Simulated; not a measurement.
# Te4Sc4, a composed functional: a self-consistent calculation at fixed positions

Program: an electronic-structure code (development build), plane waves with its own PAW datasets. The cell is strained, with displaced atoms. It was generated, and needn't be a real material.

## Input

Lengths are in Å, energies in eV and positions fractional. Keys for the starting density, mixing and convergence are left out.

```yaml
crystal:
  lattice:
    - [4.029748, -0.019749, 0.055277]
    - [-2.031977, 3.633791, -0.079194]
    - [0.183525, -0.197647, 13.264698]
  atoms:
    - { symbol: Te, position: [0.30416, 0.676019, 0.246819] }
    - { symbol: Te, position: [0.580485, 0.245008, 0.736847] }
    - { symbol: Te, position: [0.916514, 0.943568, 0.986051] }
    - { symbol: Te, position: [0.995146, 0.980612, 0.506291] }
    - { symbol: Sc, position: [0.28924, 0.646303, 0.614707] }
    - { symbol: Sc, position: [0.617269, 0.354547, 0.09322] }
    - { symbol: Sc, position: [0.319228, 0.608156, 0.884237] }
    - { symbol: Sc, position: [0.56397, 0.331831, 0.360234] }
kpoints:
  mp_grid: { grid: [5, 5, 2], shift: [0.0, 0.5, 0.5] }
magnetization:
  spin_polarized: false
scf:
  occupations: { method: fermi_dirac }
  lower_state_search: "off"
hamiltonian:
  pseudopotentials: { kind: paw }
  xc:
    exchange: { pbe: { weight: 1.0, kappa: 1.105, mu: 0.19 } }
    correlation: pbe
basis:
  ecutwfc: 420
```

## Result

- Free energy: -36353.5973 eV per cell, -4544.1997 eV per atom (its zero depends on the PAW datasets)
- Energy extrapolated to zero smearing: -36353.5111 eV per cell
- Valence electrons: 108
- k-points at the start of the run: 25
- Spin: not polarised

Electrons near each atom are the smooth valence density's integral over a sphere (radii in Å: Te 1.40, Sc 1.40). The spheres may overlap, only waves up to 11 Å⁻¹ are summed, and the values aren't ionic charges.

| Atom | Electrons |
|---|---|
| Te 1 | 14.29 |
| Te 2 | 14.29 |
| Te 3 | 14.50 |
| Te 4 | 14.35 |
| Sc 5 | 9.72 |
| Sc 6 | 9.64 |
| Sc 7 | 9.72 |
| Sc 8 | 9.61 |

Long-wave Fourier components of the smooth valence density, as its integral over the cell times exp(-iG·r), in electrons:

| h k l | d, Å | Re | Im |
|---|---|---|---|
| 0 0 1 | 13.257 | 1.01 | 1.95 |
| 0 0 2 | 6.628 | 4.21 | -0.94 |
| 0 0 3 | 4.419 | 7.51 | 6.51 |
| 0 1 0 | 3.623 | -1.68 | 2.26 |
| 1 -1 0 | 3.534 | 2.42 | -2.31 |
| 0 1 -1 | 3.521 | -8.29 | -3.21 |
| 1 0 0 | 3.507 | -9.66 | -5.09 |
| 0 1 1 | 3.469 | 2.02 | 6.72 |
| 1 -1 1 | 3.448 | 0.26 | 2.09 |
| 1 0 1 | 3.399 | -3.89 | 7.14 |
| 1 -1 -1 | 3.383 | 2.17 | 4.28 |
| 1 0 -1 | 3.383 | 0.04 | 6.53 |
| 0 0 4 | 3.314 | 15.3 | -1.56 |
| 0 1 -2 | 3.218 | 20.9 | 5.41 |

This state isn't known to be the ground state.
